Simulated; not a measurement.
# Y2Ta2O8, a composed functional: a self-consistent calculation at fixed positions

Program: an electronic-structure code (development build), plane waves with its own PAW datasets. The cell is a known structure type with other elements put in, at an estimated volume. It was generated, and needn't be a real material.

## Input

Lengths are in Å, energies in eV and positions fractional. Keys for the starting density, mixing and convergence are left out.

```yaml
crystal:
  lattice:
    - [5.185455, 0.0, 0.0]
    - [0.0, 5.531145, 0.0]
    - [-0.605769, 0.0, 5.341307]
  atoms:
    - { symbol: "Y", position: [0.5, 0.73345, 0.25] }
    - { symbol: "Y", position: [0.5, 0.26655, 0.75] }
    - { symbol: Ta, position: [0.0, 0.1945, 0.25] }
    - { symbol: Ta, position: [0.0, 0.8055, 0.75] }
    - { symbol: O, position: [0.2491, 0.4171, 0.3987] }
    - { symbol: O, position: [0.7509, 0.4171, 0.1013] }
    - { symbol: O, position: [0.7509, 0.5829, 0.6013] }
    - { symbol: O, position: [0.2491, 0.5829, 0.8987] }
    - { symbol: O, position: [0.2316, 0.0617, 0.0041] }
    - { symbol: O, position: [0.7684, 0.0617, 0.4959] }
    - { symbol: O, position: [0.7684, 0.9383, 0.9959] }
    - { symbol: O, position: [0.2316, 0.9383, 0.5041] }
kpoints:
  mp_grid: { grid: [4, 3, 4], shift: [0.0, 0.0, 0.5] }
magnetization:
  spin_polarized: false
scf:
  occupations: { method: fermi_dirac }
  lower_state_search: "off"
hamiltonian:
  pseudopotentials: { kind: paw }
  xc: { exchange: { rpbe: 0.77, slater: 0.23 }, correlation: pbesol }
basis:
  ecutwfc: 420
```

## Result

- Free energy: -31956.6574 eV per cell, -2663.0548 eV per atom (its zero depends on the PAW datasets)
- Energy extrapolated to zero smearing: -31956.6574 eV per cell
- Valence electrons: 96
- k-points at the start of the run: 16
- Spin: not polarised

Electrons near each atom are the smooth valence density's integral over a sphere (radii in Å: Y 1.40, Ta 1.40, O 0.95). The spheres may overlap, only waves up to 11 Å⁻¹ are summed, and the values aren't ionic charges.

| Atom | Electrons |
|---|---|
| Y 1 | 8.86 |
| Y 2 | 8.86 |
| Ta 3 | 11.77 |
| Ta 4 | 11.77 |
| O 5 | 5.76 |
| O 6 | 5.76 |
| O 7 | 5.76 |
| O 8 | 5.76 |
| O 9 | 5.75 |
| O 10 | 5.75 |
| O 11 | 5.75 |
| O 12 | 5.75 |

Long-wave Fourier components of the smooth valence density, as its integral over the cell times exp(-iG·r), in electrons:

| h k l | d, Å | Re | Im |
|---|---|---|---|
| 0 1 0 | 5.531 | 6.39 | 0.00 |
| 1 0 0 | 5.152 | 6.01 | 0.00 |
| 0 1 1 | 3.842 | -8.35 | 0.00 |
| 0 1 -1 | 3.842 | 8.35 | 0.00 |
| 1 1 0 | 3.770 | 8.82 | 0.00 |
| 1 -1 0 | 3.770 | 8.82 | 0.00 |
| 1 1 -1 | 3.207 | 24.7 | 0.00 |
| 1 -1 -1 | 3.207 | -24.7 | 0.00 |
| 1 1 1 | 2.967 | -21.8 | 0.00 |
| 1 -1 1 | 2.967 | 21.8 | 0.00 |
| 0 2 0 | 2.766 | 2.55 | 0.00 |
| 0 0 2 | 2.671 | 1.24 | 0.00 |
| 2 0 0 | 2.576 | -12.6 | 0.00 |
| 1 0 -2 | 2.488 | -14.3 | 0.00 |

This state isn't known to be the ground state.
